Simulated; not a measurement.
# Fe2As4, PBE: a self-consistent calculation at fixed positions

Program: an electronic-structure code (development build), plane waves with its own PAW datasets. The cell is strained, with displaced atoms. It was generated, and needn't be a real material.

## Input

Lengths are in Å, energies in eV and positions fractional. Keys for the starting density, mixing and convergence are left out.

```yaml
crystal:
  lattice:
    - [5.106987, 0.077956, 0.218995]
    - [0.088012, 6.21973, 0.078408]
    - [0.119086, 0.037765, 2.901035]
  atoms:
    - { symbol: Fe, position: [0.029032, 0.994322, 0.035333] }
    - { symbol: Fe, position: [0.507646, 0.467594, 0.5996] }
    - { symbol: As, position: [0.220224, 0.377845, 0.037485] }
    - { symbol: As, position: [0.790486, 0.641673, 0.988604] }
    - { symbol: As, position: [0.667815, 0.148936, 0.539137] }
    - { symbol: As, position: [0.350682, 0.7908, 0.521425] }
kpoints:
  mp_grid: { grid: [4, 3, 6], shift: [0.0, 0.5, 0.0] }
magnetization:
  spin_polarized: false
scf:
  occupations: { method: fermi_dirac }
  lower_state_search: "off"
hamiltonian:
  pseudopotentials: { kind: paw }
  xc: pbe
basis:
  ecutwfc: 420
```

## Result

- Free energy: -28383.5895 eV per cell, -4730.5982 eV per atom (its zero depends on the PAW datasets)
- Energy extrapolated to zero smearing: -28383.5096 eV per cell
- Valence electrons: 92
- k-points at the start of the run: 38
- Spin: not polarised

Electrons near each atom are the smooth valence density's integral over a sphere (radii in Å: Fe 1.40, As 1.40). The spheres may overlap, only waves up to 11 Å⁻¹ are summed, and the values aren't ionic charges.

| Atom | Electrons |
|---|---|
| Fe 1 | 15.73 |
| Fe 2 | 17.41 |
| As 3 | 14.69 |
| As 4 | 14.23 |
| As 5 | 14.24 |
| As 6 | 14.30 |

Long-wave Fourier components of the smooth valence density, as its integral over the cell times exp(-iG·r), in electrons:

| h k l | d, Å | Re | Im |
|---|---|---|---|
| 0 1 0 | 6.216 | -6.45 | 0.81 |
| 1 0 0 | 5.092 | -8.48 | -1.26 |
| 1 1 0 | 3.994 | 17.9 | 3.66 |
| 1 -1 0 | 3.887 | 16.3 | -0.05 |
| 0 2 0 | 3.108 | 8.77 | 1.04 |
| 0 0 1 | 2.893 | 1.90 | 6.31 |
| 1 2 0 | 2.687 | 35.4 | -1.92 |
| 0 1 1 | 2.647 | -1.04 | -4.32 |
| 1 -2 0 | 2.621 | -22.5 | 2.81 |
| 1 0 1 | 2.610 | 27.9 | -13.1 |
| 0 1 -1 | 2.599 | -0.95 | 7.07 |
| 2 0 0 | 2.546 | -3.38 | -2.64 |
| 1 1 1 | 2.438 | -22.7 | 3.94 |
| 1 0 -1 | 2.430 | 34.6 | 7.60 |

This state isn't known to be the ground state.
